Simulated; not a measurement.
# Li2Zn4, a composed functional: a self-consistent calculation at fixed positions

Program: an electronic-structure code (development build), plane waves with its own PAW datasets. The cell is a known structure type with other elements put in, at an estimated volume. It was generated, and needn't be a real material.

## Input

Lengths are in Å, energies in eV and positions fractional. Keys for the starting density, mixing and convergence are left out.

```yaml
crystal:
  lattice:
    - [0.0, 3.43688, 3.43688]
    - [3.43688, 0.0, 3.43688]
    - [3.43688, 3.43688, 0.0]
  atoms:
    - { symbol: Li, position: [0.0, 0.0, 0.0] }
    - { symbol: Li, position: [0.25, 0.25, 0.25] }
    - { symbol: Zn, position: [0.625, 0.625, 0.625] }
    - { symbol: Zn, position: [0.125, 0.625, 0.625] }
    - { symbol: Zn, position: [0.625, 0.625, 0.125] }
    - { symbol: Zn, position: [0.625, 0.125, 0.625] }
kpoints:
  mp_grid: { grid: [5, 5, 5], shift: [0.0, 0.0, 0.0] }
magnetization:
  spin_polarized: false
scf:
  occupations: { method: cold, width: 0.1135 }
  lower_state_search: "off"
hamiltonian:
  pseudopotentials: { kind: paw }
  xc: { exchange: slater, correlation: lyp }
basis:
  ecutwfc: 420
```

## Result

- Free energy: -13252.7103 eV per cell, -2208.7850 eV per atom (its zero depends on the PAW datasets)
- Energy extrapolated to zero smearing: -13252.7088 eV per cell
- Valence electrons: 54
- k-points at the start of the run: 10
- Spin: not polarised

Electrons near each atom are the smooth valence density's integral over a sphere (radii in Å: Li 1.40, Zn 1.40). The spheres may overlap, only waves up to 11 Å⁻¹ are summed, and the values aren't ionic charges.

| Atom | Electrons |
|---|---|
| Li 1 | 2.75 |
| Li 2 | 2.75 |
| Zn 3 | 11.76 |
| Zn 4 | 11.76 |
| Zn 5 | 11.76 |
| Zn 6 | 11.76 |

Long-wave Fourier components of the smooth valence density, as its integral over the cell times exp(-iG·r), in electrons:

| h k l | d, Å | Re | Im |
|---|---|---|---|
| 0 0 1 | 3.969 | -11.4 | 11.4 |
| 0 1 0 | 3.969 | -11.4 | 11.4 |
| 1 0 0 | 3.969 | -11.4 | 11.4 |
| 1 1 1 | 3.969 | -11.4 | -11.4 |
| 0 1 -1 | 2.430 | 3.32 | 0.00 |
| 1 0 -1 | 2.430 | 3.32 | 0.00 |
| 1 1 2 | 2.430 | 3.32 | 0.00 |
| 1 -1 0 | 2.430 | 3.32 | 0.00 |
| 1 2 1 | 2.430 | 3.32 | 0.00 |
| 2 1 1 | 2.430 | 3.32 | 0.00 |
| 0 1 2 | 2.072 | 10.7 | 10.7 |
| 0 2 1 | 2.072 | 10.7 | 10.7 |
| 1 0 2 | 2.072 | 10.7 | 10.7 |
| 1 1 -1 | 2.072 | 10.7 | -10.7 |

This state isn't known to be the ground state.
